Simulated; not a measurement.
# Ca2Au2Bi2Dy, PBE: a self-consistent calculation at fixed positions

Program: an electronic-structure code (development build), plane waves with its own PAW datasets. The cell is a crystal's, with a point defect. It was generated, and needn't be a real material.

## Input

Lengths are in Å, energies in eV and positions fractional. Keys for the starting density, mixing and convergence are left out.

```yaml
crystal:
  lattice:
    - [-7.268743, 3.69542, 3.801898]
    - [3.564523, -0.046521, 3.708721]
    - [3.542825, 3.53715, -0.024823]
  atoms:
    - { symbol: Ca, position: [0.994458, 0.998531, 0.960082] }
    - { symbol: Ca, position: [0.456558, 0.464091, 0.474831] }
    - { symbol: Au, position: [0.121258, 0.372641, 0.291051] }
    - { symbol: Au, position: [0.591042, 0.870429, 0.824527] }
    - { symbol: Bi, position: [0.240025, 0.821167, 0.71596] }
    - { symbol: Bi, position: [0.768981, 0.238793, 0.243536] }
    - { symbol: Dy, position: [0.910018, 0.67342, 0.565641] }
kpoints:
  mp_grid: { grid: [2, 4, 4], shift: [0.0, 0.0, 0.5] }
magnetization:
  spin_polarized: false
scf:
  occupations: { method: fermi_dirac }
  lower_state_search: "off"
hamiltonian:
  pseudopotentials: { kind: paw }
  xc: pbe
basis:
  ecutwfc: 420
```

## Result

- Free energy: -65329.8797 eV per cell, -9332.8400 eV per atom (its zero depends on the PAW datasets)
- Energy extrapolated to zero smearing: -65329.4582 eV per cell
- Valence electrons: 108
- k-points at the start of the run: 16
- Spin: not polarised

Electrons near each atom are the smooth valence density's integral over a sphere (radii in Å: Ca 1.40, Au 1.40, Bi 1.40, Dy 1.40). The spheres may overlap, only waves up to 11 Å⁻¹ are summed, and the values aren't ionic charges.

| Atom | Electrons |
|---|---|
| Ca 1 | 8.60 |
| Ca 2 | 8.40 |
| Au 3 | 17.89 |
| Au 4 | 17.76 |
| Bi 5 | 12.97 |
| Bi 6 | 12.93 |
| Dy 7 | 18.12 |

Long-wave Fourier components of the smooth valence density, as its integral over the cell times exp(-iG·r), in electrons:

| h k l | d, Å | Re | Im |
|---|---|---|---|
| 1 0 0 | 8.535 | 16.5 | 5.12 |
| 0 1 0 | 4.463 | -1.64 | 11.6 |
| 0 0 1 | 4.313 | -13.3 | 5.55 |
| 1 -1 -1 | 4.297 | -15.6 | 17.8 |
| 2 0 0 | 4.268 | 5.70 | -9.00 |
| 1 -1 0 | 4.216 | -7.09 | 11.3 |
| 1 0 -1 | 4.178 | -6.97 | 17.4 |
| 0 1 1 | 4.141 | -18.9 | 16.7 |
| 1 1 0 | 3.738 | -8.77 | 2.82 |
| 2 -1 -1 | 3.593 | -7.47 | 12.2 |
| 1 0 1 | 3.587 | -6.82 | -9.71 |
| 2 0 -1 | 3.366 | 2.48 | -23.1 |
| 2 -1 0 | 3.337 | 5.02 | -15.9 |
| 1 1 1 | 3.335 | 10.4 | -13.1 |

This state isn't known to be the ground state.
